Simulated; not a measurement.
# P2ZrH2O6, PBE: a self-consistent calculation at fixed positions

Program: an electronic-structure code (development build), plane waves with its own PAW datasets. The cell is strained, with displaced atoms. It was generated, and needn't be a real material.

## Input

Lengths are in Å, energies in eV and positions fractional. Keys for the starting density, mixing and convergence are left out.

```yaml
crystal:
  lattice:
    - [5.359402, -0.0306, -0.042393]
    - [-2.706201, 4.683906, 0.045679]
    - [-0.043653, 0.029109, 5.418742]
  atoms:
    - { symbol: P, position: [0.331364, 0.655047, 0.279292] }
    - { symbol: P, position: [0.693452, 0.376624, 0.68623] }
    - { symbol: Zr, position: [0.988935, 0.976969, 0.998848] }
    - { symbol: H, position: [0.375821, 0.685871, 0.569011] }
    - { symbol: H, position: [0.673172, 0.305936, 0.460711] }
    - { symbol: O, position: [0.185072, 0.803343, 0.217068] }
    - { symbol: O, position: [0.156828, 0.357798, 0.164351] }
    - { symbol: O, position: [0.61633, 0.830322, 0.226025] }
    - { symbol: O, position: [0.835705, 0.198319, 0.8072] }
    - { symbol: O, position: [0.843401, 0.637176, 0.764695] }
    - { symbol: O, position: [0.324801, 0.163275, 0.773229] }
kpoints:
  mp_grid: { grid: [4, 4, 4], shift: [0.5, 0.5, 0.0] }
magnetization:
  spin_polarized: false
scf:
  occupations: { method: fermi_dirac }
  lower_state_search: "off"
hamiltonian:
  pseudopotentials: { kind: paw }
  xc: pbe
basis:
  ecutwfc: 420
```

## Result

- Free energy: -9134.1258 eV per cell, -830.3751 eV per atom (its zero depends on the PAW datasets)
- Energy extrapolated to zero smearing: -9134.1258 eV per cell
- Valence electrons: 60
- k-points at the start of the run: 32
- Spin: not polarised

Electrons near each atom are the smooth valence density's integral over a sphere (radii in Å: P 1.39, Zr 1.40, H 0.66, O 0.95). The spheres may overlap, only waves up to 11 Å⁻¹ are summed, and the values aren't ionic charges.

| Atom | Electrons |
|---|---|
| P 1 | 10.34 |
| P 2 | 8.87 |
| Zr 3 | 10.50 |
| H 4 | 0.67 |
| H 5 | 0.87 |
| O 6 | 6.10 |
| O 7 | 5.96 |
| O 8 | 6.14 |
| O 9 | 5.86 |
| O 10 | 6.24 |
| O 11 | 5.74 |

Long-wave Fourier components of the smooth valence density, as its integral over the cell times exp(-iG·r), in electrons:

| h k l | d, Å | Re | Im |
|---|---|---|---|
| 0 0 1 | 5.418 | 13.5 | 0.56 |
| 1 -1 0 | 4.670 | 4.54 | 0.70 |
| 0 1 0 | 4.668 | 5.99 | 1.45 |
| 1 0 0 | 4.625 | 9.27 | -0.79 |
| 1 -1 -1 | 3.571 | -6.50 | 0.21 |
| 0 1 1 | 3.555 | 21.0 | -1.76 |
| 1 0 -1 | 3.533 | 21.8 | -3.97 |
| 0 1 -1 | 3.518 | -5.19 | -0.36 |
| 1 -1 1 | 3.505 | 21.5 | 4.73 |
| 1 0 1 | 3.503 | -1.44 | 1.12 |
| 0 0 2 | 2.709 | -16.9 | -2.46 |
| 1 -2 0 | 2.704 | 1.43 | 0.84 |
| 2 -1 0 | 2.679 | 1.18 | -2.57 |
| 1 1 0 | 2.678 | 0.23 | -1.95 |

This state isn't known to be the ground state.
